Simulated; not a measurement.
# Si6Tb2, a composed functional: a self-consistent calculation at fixed positions

Program: an electronic-structure code (development build), plane waves with its own PAW datasets. The cell is a known structure type with other elements put in, at an estimated volume. It was generated, and needn't be a real material.

## Input

Lengths are in Å, energies in eV and positions fractional. Keys for the starting density, mixing and convergence are left out.

```yaml
crystal:
  lattice:
    - [4.933732, 0.0, 0.0]
    - [0.0, 4.933732, 0.0]
    - [0.0, 0.0, 4.933732]
  atoms:
    - { symbol: Si, position: [0.25, 0.0, 0.5] }
    - { symbol: Si, position: [0.5, 0.75, 0.0] }
    - { symbol: Si, position: [0.75, 0.0, 0.5] }
    - { symbol: Si, position: [0.5, 0.25, 0.0] }
    - { symbol: Si, position: [0.0, 0.5, 0.75] }
    - { symbol: Si, position: [0.0, 0.5, 0.25] }
    - { symbol: Tb, position: [0.0, 0.0, 0.0] }
    - { symbol: Tb, position: [0.5, 0.5, 0.5] }
kpoints:
  mp_grid: { grid: [4, 4, 4], shift: [0.5, 0.5, 0.5] }
magnetization:
  spin_polarized: false
scf:
  occupations: { method: cold, width: 0.0523 }
hamiltonian:
  pseudopotentials: { kind: paw }
  xc: { exchange: r2scan, correlation: pbesol }
basis:
  ecutwfc: 500
```

## Result

- Free energy: -23770.5546 eV per cell, -2971.3193 eV per atom (its zero depends on the PAW datasets)
- Energy extrapolated to zero smearing: -23770.5549 eV per cell
- Valence electrons: 62
- k-points at the start of the run: 32 (the crystal's symmetry wasn't imposed)
- Spin: not polarised

Electrons near each atom are the smooth valence density's integral over a sphere (radii in Å: Si 1.40, Tb 1.40). The spheres may overlap, only waves up to 11 Å⁻¹ are summed, and the values aren't ionic charges.

| Atom | Electrons |
|---|---|
| Si 1 | 3.56 |
| Si 2 | 3.56 |
| Si 3 | 3.56 |
| Si 4 | 3.56 |
| Si 5 | 3.56 |
| Si 6 | 3.56 |
| Tb 7 | 17.42 |
| Tb 8 | 17.42 |

Long-wave Fourier components of the smooth valence density, as its integral over the cell times exp(-iG·r), in electrons:

| h k l | d, Å | Re | Im |
|---|---|---|---|
| 0 1 1 | 3.489 | 22.9 | 0.00 |
| 0 1 -1 | 3.489 | 22.8 | 0.00 |
| 1 0 1 | 3.489 | 22.8 | 0.00 |
| 1 0 -1 | 3.489 | 22.9 | 0.00 |
| 1 1 0 | 3.489 | 22.9 | 0.00 |
| 1 -1 0 | 3.489 | 22.8 | 0.00 |
| 0 0 2 | 2.467 | 20.4 | 0.00 |
| 0 2 0 | 2.467 | 20.4 | 0.00 |
| 2 0 0 | 2.467 | 20.4 | 0.00 |
| 0 1 2 | 2.206 | 0.81 | 0.00 |
| 0 1 -2 | 2.206 | 0.80 | 0.00 |
| 0 2 1 | 2.206 | -0.81 | 0.00 |
| 0 2 -1 | 2.206 | -0.80 | 0.00 |
| 1 0 2 | 2.206 | -0.80 | 0.00 |

This state isn't known to be the ground state.
